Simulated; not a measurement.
# P2Yb2Co2, PBE: a self-consistent calculation at fixed positions

Program: an electronic-structure code (development build), plane waves with its own PAW datasets. The cell is a known structure type with other elements put in, then strained and with its atoms displaced. It was generated, and needn't be a real material.

## Input

Lengths are in Å, energies in eV and positions fractional. Keys for the starting density, mixing and convergence are left out.

```yaml
crystal:
  lattice:
    - [4.012734, -0.006979, 0.015896]
    - [-2.012411, 3.522538, 0.002085]
    - [0.030435, 0.022181, 7.697011]
  atoms:
    - { symbol: P, position: [0.327955, 0.652588, 0.258565] }
    - { symbol: P, position: [0.697454, 0.328536, 0.754164] }
    - { symbol: Yb, position: [0.010144, 0.021303, 0.005705] }
    - { symbol: Yb, position: [0.967513, 0.980318, 0.493473] }
    - { symbol: Co, position: [0.333282, 0.690506, 0.745151] }
    - { symbol: Co, position: [0.667653, 0.355652, 0.252758] }
kpoints:
  mp_grid: { grid: [5, 5, 3], shift: [0.0, 0.5, 0.0] }
magnetization:
  spin_polarized: false
scf:
  occupations: { method: methfessel_paxton, width: 0.0636 }
  lower_state_search: "off"
hamiltonian:
  pseudopotentials: { kind: paw }
  xc: pbe
basis:
  ecutwfc: 420
```

## Result

- Free energy: -39358.2539 eV per cell, -6559.7090 eV per atom (its zero depends on the PAW datasets)
- Energy extrapolated to zero smearing: -39358.2539 eV per cell
- Valence electrons: 92
- k-points at the start of the run: 38
- Spin: not polarised

Electrons near each atom are the smooth valence density's integral over a sphere (radii in Å: P 1.39, Yb 1.40, Co 1.39). The spheres may overlap, only waves up to 11 Å⁻¹ are summed, and the values aren't ionic charges.

| Atom | Electrons |
|---|---|
| P 1 | 4.76 |
| P 2 | 4.73 |
| Yb 3 | 22.02 |
| Yb 4 | 22.04 |
| Co 5 | 16.81 |
| Co 6 | 16.84 |

Long-wave Fourier components of the smooth valence density, as its integral over the cell times exp(-iG·r), in electrons:

| h k l | d, Å | Re | Im |
|---|---|---|---|
| 0 0 1 | 7.697 | -0.89 | -1.72 |
| 0 0 2 | 3.848 | 3.64 | 0.27 |
| 0 1 0 | 3.519 | 19.6 | 1.63 |
| 1 -1 0 | 3.491 | 19.2 | 1.12 |
| 1 0 0 | 3.481 | 19.9 | 2.68 |
| 0 1 1 | 3.207 | -18.6 | -2.50 |
| 0 1 -1 | 3.193 | 19.2 | -6.93 |
| 1 -1 1 | 3.184 | -18.5 | -5.40 |
| 1 0 1 | 3.183 | 19.7 | -5.29 |
| 1 -1 -1 | 3.175 | 19.2 | 4.57 |
| 1 0 -1 | 3.160 | -18.3 | -3.18 |
| 0 1 2 | 2.604 | 42.9 | -1.68 |
| 1 0 2 | 2.594 | 40.7 | 2.13 |
| 1 -1 2 | 2.591 | 43.4 | 4.08 |

This state isn't known to be the ground state.
